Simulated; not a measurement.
# Te6K2Os, r2SCAN: a self-consistent calculation at fixed positions

Program: an electronic-structure code (development build), plane waves with its own PAW datasets. The cell is a known structure type with other elements put in, then strained and with its atoms displaced. It was generated, and needn't be a real material.

## Input

Lengths are in Å, energies in eV and positions fractional. Keys for the starting density, mixing and convergence are left out.

```yaml
crystal:
  lattice:
    - [7.401239, -0.035356, 0.007033]
    - [-3.731238, 6.32314, -0.021677]
    - [0.00565, -0.016847, 5.952191]
  atoms:
    - { symbol: Te, position: [0.132417, 0.852288, 0.193215] }
    - { symbol: Te, position: [0.147953, 0.381848, 0.210154] }
    - { symbol: Te, position: [0.647162, 0.843736, 0.228935] }
    - { symbol: Te, position: [0.793919, 0.107331, 0.776549] }
    - { symbol: Te, position: [0.294783, 0.11761, 0.808881] }
    - { symbol: Te, position: [0.861741, 0.667689, 0.781831] }
    - { symbol: K, position: [0.313222, 0.68108, 0.73575] }
    - { symbol: K, position: [0.64825, 0.333103, 0.293748] }
    - { symbol: Os, position: [0.988469, 0.990152, 0.988305] }
kpoints:
  mp_grid: { grid: [3, 3, 3], shift: [0.0, 0.5, 0.0] }
magnetization:
  spin_polarized: false
scf:
  occupations: { method: gaussian, width: 0.0102 }
  lower_state_search: "off"
hamiltonian:
  pseudopotentials: { kind: paw }
  xc: r2scan
basis:
  ecutwfc: 500
```

## Result

- Free energy: -56447.7432 eV per cell, -6271.9715 eV per atom (its zero depends on the PAW datasets)
- Energy extrapolated to zero smearing: -56447.7424 eV per cell
- Valence electrons: 130
- k-points at the start of the run: 14
- Spin: not polarised

Electrons near each atom are the smooth valence density's integral over a sphere (radii in Å: Te 1.40, K 1.40, Os 1.40). The spheres may overlap, only waves up to 11 Å⁻¹ are summed, and the values aren't ionic charges.

| Atom | Electrons |
|---|---|
| Te 1 | 14.48 |
| Te 2 | 14.05 |
| Te 3 | 14.06 |
| Te 4 | 14.20 |
| Te 5 | 14.44 |
| Te 6 | 14.28 |
| K 7 | 7.88 |
| K 8 | 7.83 |
| Os 9 | 16.10 |

Long-wave Fourier components of the smooth valence density, as its integral over the cell times exp(-iG·r), in electrons:

| h k l | d, Å | Re | Im |
|---|---|---|---|
| 1 -1 0 | 6.410 | 14.8 | -0.53 |
| 1 0 0 | 6.356 | 24.7 | 0.39 |
| 0 1 0 | 6.305 | 26.9 | 8.50 |
| 0 0 1 | 5.952 | 30.9 | 1.32 |
| 1 -1 1 | 4.372 | 26.8 | -2.27 |
| 1 -1 -1 | 4.352 | 3.40 | -3.09 |
| 1 0 -1 | 4.347 | 24.8 | -7.16 |
| 1 0 1 | 4.342 | 10.8 | -2.21 |
| 0 1 -1 | 4.341 | 13.5 | -5.97 |
| 0 1 1 | 4.316 | 22.2 | 10.5 |
| 2 -1 0 | 3.700 | 0.50 | -6.20 |
| 1 -2 0 | 3.670 | 4.59 | -4.44 |
| 1 1 0 | 3.640 | 0.34 | 7.41 |
| 2 -2 0 | 3.205 | -41.1 | -10.8 |

This state isn't known to be the ground state.
